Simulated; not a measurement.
# Dy2H2Cl2, PBE +U: a self-consistent calculation at fixed positions

Program: an electronic-structure code (development build), plane waves with its own PAW datasets. The cell is a known structure type with other elements put in, then strained and with its atoms displaced. It was generated, and needn't be a real material.

## Input

Lengths are in Å, energies in eV and positions fractional. Keys for the starting density, mixing and convergence are left out.

```yaml
crystal:
  lattice:
    - [3.854994, 0.040043, 0.015433]
    - [0.040043, 3.886183, 0.101787]
    - [0.027495, 0.181345, 6.943888]
  atoms:
    - { symbol: Dy, position: [0.004358, 0.484473, 0.132897], spin: 5.0 }
    - { symbol: Dy, position: [0.502356, 0.994977, 0.848855], spin: -5.0 }
    - { symbol: H, position: [0.001779, 0.01064, 0.996409] }
    - { symbol: H, position: [0.503487, 0.505778, 0.997149] }
    - { symbol: Cl, position: [0.974081, 0.503231, 0.696093] }
    - { symbol: Cl, position: [0.498857, 0.007325, 0.310136] }
kpoints:
  mp_grid: { grid: [5, 5, 3], shift: [0.0, 0.5, 0.0] }
magnetization:
  spin_polarized: true
scf:
  occupations: { method: fermi_dirac }
hamiltonian:
  pseudopotentials: { kind: paw }
  xc: pbe
  hubbard:
    projectors: all-electron-ortho-atomic
    sites: [{ species: Dy, l: f, u_eff: 4.34 }]
basis:
  ecutwfc: 420
```

## Result

- Free energy: -23408.0716 eV per cell, -3901.3453 eV per atom (its zero depends on the PAW datasets)
- Energy extrapolated to zero smearing: -23408.0702 eV per cell
- Valence electrons: 56
- k-points at the start of the run: 38
- Spin: collinear
- Total spin moment of the cell: about 0.0 μB

Electrons near each atom are the smooth valence density's integral over a sphere (radii in Å: Dy 1.40, H 0.66, Cl 1.28). The spheres may overlap, only waves up to 11 Å⁻¹ are summed, and the values aren't ionic charges. The spin moments are the program's own, from other spheres that don't overlap.

| Atom | Electrons | Spin moment, μB |
|---|---|---|
| Dy 1 | 18.06 | 3.94 |
| Dy 2 | 18.05 | -3.92 |
| H 3 | 0.74 | 0.00 |
| H 4 | 0.74 | 0.00 |
| Cl 5 | 6.27 | 0.00 |
| Cl 6 | 6.24 | 0.00 |

Long-wave Fourier components of the smooth valence density, as its integral over the cell times exp(-iG·r), in electrons:

| h k l | d, Å | Re | Im |
|---|---|---|---|
| 0 0 1 | 6.937 | 20.2 | 1.41 |
| 0 1 0 | 3.882 | 0.07 | -1.12 |
| 1 0 0 | 3.854 | -0.08 | 0.55 |
| 0 0 2 | 3.468 | -10.4 | -0.33 |
| 0 1 1 | 3.465 | -3.01 | 13.1 |
| 1 0 1 | 3.379 | 0.28 | -14.1 |
| 1 0 -1 | 3.359 | 2.51 | 13.4 |
| 0 1 -1 | 3.314 | 0.26 | -14.2 |
| 1 1 0 | 2.763 | -28.7 | -1.46 |
| 1 -1 0 | 2.708 | -28.0 | 1.37 |
| 0 1 2 | 2.656 | -3.84 | 26.6 |
| 1 1 1 | 2.605 | -11.0 | -1.51 |
| 1 0 2 | 2.587 | 2.28 | -26.3 |
| 1 0 -2 | 2.569 | 2.62 | 25.3 |

This state isn't known to be the ground state. An open f shell has many self-consistent states, and a run often ends in a higher one.
